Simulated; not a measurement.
# Cd2Tm10, PBE +U: a self-consistent calculation at fixed positions

Program: an electronic-structure code (development build), plane waves with its own PAW datasets. The cell is a known structure type with other elements put in, at an estimated volume. It was generated, and needn't be a real material.

## Input

Lengths are in Å, energies in eV and positions fractional. Keys for the starting density, mixing and convergence are left out.

```yaml
crystal:
  lattice:
    - [2.95998977, 5.1268469, 0.0]
    - [-5.91997954, 10.2536938, 0.0]
    - [0.0, 0.0, 4.85633918]
  atoms:
    - { symbol: Cd, position: [0.0, 0.0, 0.0] }
    - { symbol: Cd, position: [0.0, 0.5, 0.0] }
    - { symbol: Tm, position: [0.3333, 0.1667, 0.0], spin: 2.0 }
    - { symbol: Tm, position: [0.3333, 0.6667, 0.0], spin: -2.0 }
    - { symbol: Tm, position: [0.6666, 0.33335, 0.0], spin: 2.0 }
    - { symbol: Tm, position: [0.6666, 0.83335, 0.0], spin: -2.0 }
    - { symbol: Tm, position: [0.5, 0.25, 0.5], spin: 2.0 }
    - { symbol: Tm, position: [0.5, 0.75, 0.5], spin: -2.0 }
    - { symbol: Tm, position: [0.5, 0.0, 0.5], spin: 2.0 }
    - { symbol: Tm, position: [0.5, 0.5, 0.5], spin: -2.0 }
    - { symbol: Tm, position: [0.0, 0.25, 0.5], spin: 2.0 }
    - { symbol: Tm, position: [0.0, 0.75, 0.5], spin: -2.0 }
kpoints:
  mp_grid: { grid: [4, 2, 4], shift: [0.0, 0.5, 0.0] }
magnetization:
  spin_polarized: true
scf:
  occupations: { method: gaussian, width: 0.0693 }
hamiltonian:
  pseudopotentials: { kind: paw }
  xc: pbe
  hubbard:
    projectors: all-electron-ortho-atomic
    sites: [{ species: Tm, l: f, u_eff: 6.74 }]
basis:
  ecutwfc: 420
```

## Result

- Free energy: -145607.4907 eV per cell, -12133.9576 eV per atom (its zero depends on the PAW datasets)
- Energy extrapolated to zero smearing: -145607.4810 eV per cell
- Valence electrons: 270
- k-points at the start of the run: 16 (the crystal's symmetry wasn't imposed)
- Spin: collinear

Electrons near each atom are the smooth valence density's integral over a sphere (radii in Å: Cd 1.40, Tm 1.40). The spheres may overlap, only waves up to 11 Å⁻¹ are summed, and the values aren't ionic charges. The spin moments are the program's own, from other spheres that don't overlap.

| Atom | Electrons | Spin moment, μB |
|---|---|---|
| Cd 1 | 18.63 | 0.00 |
| Cd 2 | 18.63 | 0.00 |
| Tm 3 | 21.21 | 1.03 |
| Tm 4 | 21.21 | -1.03 |
| Tm 5 | 21.21 | 1.03 |
| Tm 6 | 21.21 | -1.03 |
| Tm 7 | 21.29 | 1.03 |
| Tm 8 | 21.29 | -1.03 |
| Tm 9 | 21.28 | 1.03 |
| Tm 10 | 21.28 | -1.03 |
| Tm 11 | 21.29 | 1.03 |
| Tm 12 | 21.29 | -1.03 |

Long-wave Fourier components of the smooth valence density, as its integral over the cell times exp(-iG·r), in electrons:

| h k l | d, Å | Re | Im |
|---|---|---|---|
| 1 0 0 | 5.127 | -44.5 | -0.01 |
| 0 2 0 | 5.127 | -44.5 | 0.01 |
| 1 2 0 | 5.127 | -44.5 | 0.00 |
| 0 0 1 | 4.856 | -4.99 | 0.00 |
| 1 0 1 | 3.526 | 29.9 | -0.01 |
| 1 0 -1 | 3.526 | 29.9 | -0.01 |
| 0 2 1 | 3.526 | 29.9 | 0.01 |
| 0 2 -1 | 3.526 | 29.9 | 0.01 |
| 1 2 1 | 3.526 | 29.9 | 0.00 |
| 1 2 -1 | 3.526 | 29.9 | 0.00 |
| 1 -2 0 | 2.960 | 58.7 | 0.04 |
| 2 2 0 | 2.960 | 58.6 | 0.02 |
| 1 4 0 | 2.960 | 58.7 | -0.02 |
| 2 0 0 | 2.563 | 80.9 | -0.02 |

This state isn't known to be the ground state. An open f shell has many self-consistent states, and a run often ends in a higher one.
